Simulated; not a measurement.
# F6CsPb, PBE: a self-consistent calculation at fixed positions

Program: an electronic-structure code (development build), plane waves with its own PAW datasets. The cell is a known structure type with other elements put in, at an estimated volume. It was generated, and needn't be a real material.

## Input

Lengths are in Å, energies in eV and positions fractional. Keys for the starting density, mixing and convergence are left out.

```yaml
crystal:
  lattice:
    - [5.093015, 0.0, 0.0]
    - [-0.60568, 5.056873, 0.0]
    - [-0.60568, -0.682556, 5.010596]
  atoms:
    - { symbol: F, position: [0.272, 0.272, 0.861] }
    - { symbol: F, position: [0.861, 0.272, 0.272] }
    - { symbol: F, position: [0.272, 0.861, 0.272] }
    - { symbol: F, position: [0.728, 0.728, 0.139] }
    - { symbol: F, position: [0.728, 0.139, 0.728] }
    - { symbol: F, position: [0.139, 0.728, 0.728] }
    - { symbol: Cs, position: [0.5, 0.5, 0.5] }
    - { symbol: Pb, position: [0.0, 0.0, 0.0] }
kpoints:
  mp_grid: { grid: [4, 4, 4], shift: [0.0, 0.0, 0.0] }
magnetization:
  spin_polarized: false
scf:
  occupations: { method: fermi_dirac }
  lower_state_search: "off"
hamiltonian:
  pseudopotentials: { kind: paw }
  xc: pbe
basis:
  ecutwfc: 420
```

## Result

- Free energy: -22424.4366 eV per cell, -2803.0546 eV per atom (its zero depends on the PAW datasets)
- Energy extrapolated to zero smearing: -22424.3297 eV per cell
- Valence electrons: 65
- k-points at the start of the run: 13
- Spin: not polarised

Electrons near each atom are the smooth valence density's integral over a sphere (radii in Å: F 0.96, Cs 1.40, Pb 1.40). The spheres may overlap, only waves up to 11 Å⁻¹ are summed, and the values aren't ionic charges.

| Atom | Electrons |
|---|---|
| F 1 | 6.64 |
| F 2 | 6.64 |
| F 3 | 6.64 |
| F 4 | 6.64 |
| F 5 | 6.64 |
| F 6 | 6.64 |
| Cs 7 | 6.70 |
| Pb 8 | 12.21 |

Long-wave Fourier components of the smooth valence density, as its integral over the cell times exp(-iG·r), in electrons:

| h k l | d, Å | Re | Im |
|---|---|---|---|
| 0 0 1 | 5.011 | 9.42 | 0.00 |
| 0 1 0 | 5.011 | 9.42 | 0.00 |
| 1 0 0 | 5.011 | 9.42 | 0.00 |
| 0 1 -1 | 3.809 | 4.86 | 0.00 |
| 1 0 -1 | 3.809 | 4.86 | 0.00 |
| 1 -1 0 | 3.809 | 4.86 | 0.00 |
| 0 1 1 | 3.326 | 16.0 | 0.00 |
| 1 0 1 | 3.326 | 16.0 | 0.00 |
| 1 1 0 | 3.326 | 16.0 | 0.00 |
| 1 -1 1 | 3.033 | 14.0 | 0.00 |
| 1 1 -1 | 3.033 | 14.0 | 0.00 |
| 1 -1 -1 | 3.033 | 14.0 | 0.00 |
| 1 1 1 | 2.567 | -20.1 | 0.00 |
| 0 0 2 | 2.505 | -12.4 | 0.00 |

This state isn't known to be the ground state.
